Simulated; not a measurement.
# BiSH2La, a composed functional: a self-consistent calculation at fixed positions

Program: an electronic-structure code (development build), plane waves with its own PAW datasets. The cell is a stack of two films. It was generated, and needn't be a real material.

## Input

Lengths are in Å, energies in eV and positions fractional. Keys for the starting density, mixing and convergence are left out.

```yaml
crystal:
  lattice:
    - [4.13643, 0.004189, 0.020368]
    - [2.071843, 3.599866, 0.011834]
    - [0.036145, 0.003381, 7.396842]
  atoms:
    - { symbol: Bi, position: [0.226784, 0.346565, 0.190809] }
    - { symbol: S, position: [0.552208, 0.700545, 0.300484] }
    - { symbol: H, position: [0.826013, 0.226982, 0.898749] }
    - { symbol: H, position: [0.132856, 0.5885, 0.679872] }
    - { symbol: La, position: [0.48942, 0.8866, 0.78001] }
kpoints:
  mp_grid: { grid: [5, 5, 3], shift: [0.0, 0.0, 0.5] }
magnetization:
  spin_polarized: false
scf:
  occupations: { method: fermi_dirac }
  lower_state_search: "off"
hamiltonian:
  pseudopotentials: { kind: paw }
  xc: { exchange: r2scan, correlation: pbe }
basis:
  ecutwfc: 500
```

## Result

- Free energy: -19612.3302 eV per cell, -3922.4660 eV per atom (its zero depends on the PAW datasets)
- Energy extrapolated to zero smearing: -19612.3156 eV per cell
- Valence electrons: 34
- k-points at the start of the run: 38
- Spin: not polarised

Electrons near each atom are the smooth valence density's integral over a sphere (radii in Å: Bi 1.40, S 1.32, H 0.66, La 1.40). The spheres may overlap, only waves up to 11 Å⁻¹ are summed, and the values aren't ionic charges.

| Atom | Electrons |
|---|---|
| Bi 1 | 12.90 |
| S 2 | 5.49 |
| H 3 | 0.63 |
| H 4 | 0.65 |
| La 5 | 8.06 |

Long-wave Fourier components of the smooth valence density, as its integral over the cell times exp(-iG·r), in electrons:

| h k l | d, Å | Re | Im |
|---|---|---|---|
| 0 0 1 | 7.397 | 5.22 | -7.03 |
| 0 0 2 | 3.698 | -15.1 | -2.06 |
| 0 1 0 | 3.598 | -3.24 | -1.48 |
| 1 1 0 | 3.589 | -11.4 | -2.20 |
| 1 0 0 | 3.583 | -5.93 | -8.42 |
| 1 1 1 | 3.240 | 0.41 | 5.61 |
| 0 1 1 | 3.236 | -6.98 | 4.30 |
| 1 0 1 | 3.235 | -5.99 | -4.65 |
| 0 1 -1 | 3.234 | 6.12 | -11.9 |
| 1 1 -1 | 3.218 | -5.82 | -3.23 |
| 1 0 -1 | 3.214 | 7.02 | -0.60 |
| 1 1 2 | 2.587 | 11.2 | 4.82 |
| 1 0 2 | 2.584 | -2.31 | 2.05 |
| 0 1 2 | 2.580 | -2.97 | 3.79 |

This state isn't known to be the ground state.
